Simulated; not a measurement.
# Pr6Pt6Ru2, PBE: a self-consistent calculation at fixed positions

Program: an electronic-structure code (development build), plane waves with its own PAW datasets. The cell is disordered. It was generated, and needn't be a real material.

## Input

Lengths are in Å, energies in eV and positions fractional. Keys for the starting density, mixing and convergence are left out.

```yaml
crystal:
  lattice:
    - [5.880879, -0.230226, 0.229737]
    - [-0.900831, 7.867522, -0.274963]
    - [0.120489, -0.238498, 7.676466]
  atoms:
    - { symbol: Pr, position: [0.651132, 0.296428, 0.38904] }
    - { symbol: Pr, position: [0.801878, 0.131088, 0.890632] }
    - { symbol: Pr, position: [0.584333, 0.641897, 0.67408] }
    - { symbol: Pr, position: [0.759242, 0.895881, 0.283508] }
    - { symbol: Pr, position: [0.117139, 0.838285, 0.713735] }
    - { symbol: Pr, position: [0.3328, 0.24929, 0.751568] }
    - { symbol: Pt, position: [0.249942, 0.839891, 0.337439] }
    - { symbol: Pt, position: [0.052136, 0.36188, 0.150738] }
    - { symbol: Pt, position: [0.004366, 0.466706, 0.629074] }
    - { symbol: Pt, position: [0.455379, 0.846311, 0.985554] }
    - { symbol: Pt, position: [0.486034, 0.431045, 0.080001] }
    - { symbol: Pt, position: [0.304822, 0.530675, 0.374875] }
    - { symbol: Ru, position: [0.054355, 0.671455, 0.058546] }
    - { symbol: Ru, position: [0.206219, 0.071595, 0.120705] }
kpoints:
  mp_grid: { grid: [3, 3, 3], shift: [0.0, 0.0, 0.5] }
magnetization:
  spin_polarized: false
scf:
  occupations: { method: fermi_dirac }
  lower_state_search: "off"
hamiltonian:
  pseudopotentials: { kind: paw }
  xc: pbe
basis:
  ecutwfc: 420
```

## Result

- Free energy: -128501.5183 eV per cell, -9178.6799 eV per atom (its zero depends on the PAW datasets)
- Energy extrapolated to zero smearing: -128500.2411 eV per cell
- Valence electrons: 218
- k-points at the start of the run: 14
- Spin: not polarised

Electrons near each atom are the smooth valence density's integral over a sphere (radii in Å: Pr 1.40, Pt 1.40, Ru 1.40). The spheres may overlap, only waves up to 11 Å⁻¹ are summed, and the values aren't ionic charges.

| Atom | Electrons |
|---|---|
| Pr 1 | 10.50 |
| Pr 2 | 10.48 |
| Pr 3 | 10.51 |
| Pr 4 | 10.45 |
| Pr 5 | 10.54 |
| Pr 6 | 10.55 |
| Pt 7 | 17.04 |
| Pt 8 | 17.13 |
| Pt 9 | 16.94 |
| Pt 10 | 17.05 |
| Pt 11 | 16.92 |
| Pt 12 | 17.15 |
| Ru 13 | 14.91 |
| Ru 14 | 15.00 |

Long-wave Fourier components of the smooth valence density, as its integral over the cell times exp(-iG·r), in electrons:

| h k l | d, Å | Re | Im |
|---|---|---|---|
| 0 1 0 | 7.816 | -21.6 | 9.26 |
| 0 0 1 | 7.655 | 23.6 | -28.2 |
| 1 0 0 | 5.814 | 3.22 | -42.1 |
| 0 1 -1 | 5.639 | 16.6 | -5.00 |
| 0 1 1 | 5.313 | 18.6 | -4.45 |
| 1 -1 0 | 5.042 | -17.8 | 6.95 |
| 1 0 1 | 4.737 | -21.6 | -3.35 |
| 1 0 -1 | 4.530 | 15.1 | -6.30 |
| 1 -1 1 | 4.371 | 11.7 | 0.70 |
| 1 1 0 | 4.361 | 9.83 | -0.47 |
| 1 -1 -1 | 4.067 | 0.17 | -1.68 |
| 0 2 0 | 3.908 | 3.81 | 32.3 |
| 0 0 2 | 3.828 | -4.02 | -20.2 |
| 1 1 1 | 3.792 | -1.78 | -21.4 |

This state isn't known to be the ground state.
